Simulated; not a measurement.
# FeO3Sr, PBE +U: a self-consistent calculation at fixed positions

Program: an electronic-structure code (development build), plane waves with its own PAW datasets. The cell is a known structure type with other elements put in, at an estimated volume. It was generated, and needn't be a real material.

## Input

Lengths are in Å, energies in eV and positions fractional. Keys for the starting density, mixing and convergence are left out.

```yaml
crystal:
  lattice:
    - [3.89168161, 0.0, 0.0]
    - [0.0, 3.89168161, 0.0]
    - [0.0, 0.0, 3.89168161]
  atoms:
    - { symbol: Fe, position: [0.0, 0.0, 0.0], spin: -0.48 }
    - { symbol: O, position: [0.5, 0.0, 0.0] }
    - { symbol: O, position: [0.0, 0.5, 0.0] }
    - { symbol: O, position: [0.0, 0.0, 0.5] }
    - { symbol: Sr, position: [0.5, 0.5, 0.5] }
kpoints:
  mp_grid: { grid: [5, 5, 5], shift: [0.5, 0.5, 0.5] }
magnetization:
  spin_polarized: true
scf:
  occupations: { method: fermi_dirac }
hamiltonian:
  pseudopotentials: { kind: paw }
  xc: pbe
  hubbard:
    projectors: all-electron-ortho-atomic
    sites: [{ species: Fe, l: d, u_eff: 5.51 }]
basis:
  ecutwfc: 420
```

## Result

- Free energy: -9726.3147 eV per cell, -1945.2629 eV per atom (its zero depends on the PAW datasets)
- Valence electrons: 44
- Spin: collinear
- Total spin moment of the cell: about -4.2 μB

Electrons near each atom are the smooth valence density's integral over a sphere (radii in Å: Fe 1.40, O 0.95, Sr 1.40). The spheres may overlap, only waves up to 11 Å⁻¹ are summed, and the values aren't ionic charges. The spin moments are the program's own, from other spheres that don't overlap.

| Atom | Electrons | Spin moment, μB |
|---|---|---|
| Fe 1 | 16.31 | -3.62 |
| O 2 | 5.67 | -0.05 |
| O 3 | 5.67 | -0.05 |
| O 4 | 5.67 | -0.05 |
| Sr 5 | 8.06 | -0.01 |

Eigenvalues of the Hubbard occupation matrices (spin up; spin down):

- Fe 1 3d: 0.14 0.14 0.14 0.28 0.28; 0.91 0.91 1.00 1.00 1.00

Long-wave Fourier components of the smooth valence density, as its integral over the cell times exp(-iG·r), in electrons:

| h k l | d, Å | Re | Im |
|---|---|---|---|
| 0 0 1 | 3.892 | 11.6 | 0.00 |
| 0 1 0 | 3.892 | 11.6 | 0.00 |
| 1 0 0 | 3.892 | 11.6 | 0.00 |
| 0 1 1 | 2.752 | 10.4 | 0.00 |
| 0 1 -1 | 2.752 | 10.4 | 0.00 |
| 1 0 1 | 2.752 | 10.4 | 0.00 |
| 1 0 -1 | 2.752 | 10.4 | 0.00 |
| 1 1 0 | 2.752 | 10.4 | 0.00 |
| 1 -1 0 | 2.752 | 10.4 | 0.00 |
| 1 1 1 | 2.247 | -4.32 | 0.00 |
| 1 1 -1 | 2.247 | -4.32 | 0.00 |
| 1 -1 1 | 2.247 | -4.32 | 0.00 |
| 1 -1 -1 | 2.247 | -4.32 | 0.00 |
| 0 0 2 | 1.946 | 18.9 | 0.00 |

This state isn't known to be the ground state.
